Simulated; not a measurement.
# I4Os, PBE: a self-consistent calculation at fixed positions

Program: an electronic-structure code (development build), plane waves with its own PAW datasets. The cell is a known structure type with other elements put in, at an estimated volume. It was generated, and needn't be a real material.

## Input

Lengths are in Å, energies in eV and positions fractional. Keys for the starting density, mixing and convergence are left out.

```yaml
crystal:
  lattice:
    - [4.552908, 4.780869, 0.0]
    - [4.552908, -4.780869, 0.0]
    - [0.0, 0.0, -4.088372]
  atoms:
    - { symbol: I, position: [0.1894, 0.8106, 0.5] }
    - { symbol: I, position: [0.8106, 0.1894, 0.5] }
    - { symbol: Os, position: [0.0, 0.0, 0.0] }
    - { symbol: I, position: [0.2852, 0.2852, 0.0] }
    - { symbol: I, position: [0.7148, 0.7148, 0.0] }
kpoints:
  mp_grid: { grid: [3, 3, 5], shift: [0.0, 0.0, 0.0] }
magnetization:
  spin_polarized: false
scf:
  occupations: { method: fermi_dirac }
  lower_state_search: "off"
hamiltonian:
  pseudopotentials: { kind: paw }
  xc: pbe
basis:
  ecutwfc: 420
```

## Result

- Free energy: -41435.4517 eV per cell, -8287.0903 eV per atom (its zero depends on the PAW datasets)
- Energy extrapolated to zero smearing: -41435.3517 eV per cell
- Valence electrons: 84
- k-points at the start of the run: 12
- Spin: not polarised

Electrons near each atom are the smooth valence density's integral over a sphere (radii in Å: I 1.40, Os 1.40). The spheres may overlap, only waves up to 11 Å⁻¹ are summed, and the values aren't ionic charges.

| Atom | Electrons |
|---|---|
| I 1 | 15.07 |
| I 2 | 15.07 |
| Os 3 | 14.75 |
| I 4 | 15.08 |
| I 5 | 15.08 |

Long-wave Fourier components of the smooth valence density, as its integral over the cell times exp(-iG·r), in electrons:

| h k l | d, Å | Re | Im |
|---|---|---|---|
| 0 1 0 | 6.594 | 18.6 | 0.00 |
| 1 0 0 | 6.594 | 18.6 | 0.00 |
| 1 -1 0 | 4.781 | 20.0 | 0.00 |
| 1 1 0 | 4.553 | 14.5 | 0.00 |
| 0 0 1 | 4.088 | 11.5 | 0.00 |
| 0 1 1 | 3.475 | -3.01 | 0.00 |
| 0 1 -1 | 3.475 | -3.01 | 0.00 |
| 1 0 1 | 3.475 | -3.01 | 0.00 |
| 1 0 -1 | 3.475 | -3.01 | 0.00 |
| 0 2 0 | 3.297 | -25.5 | 0.00 |
| 2 0 0 | 3.297 | -25.5 | 0.00 |
| 1 -1 1 | 3.107 | 45.1 | 0.00 |
| 1 -1 -1 | 3.107 | 45.1 | 0.00 |
| 1 1 1 | 3.042 | -29.7 | 0.00 |

This state isn't known to be the ground state.
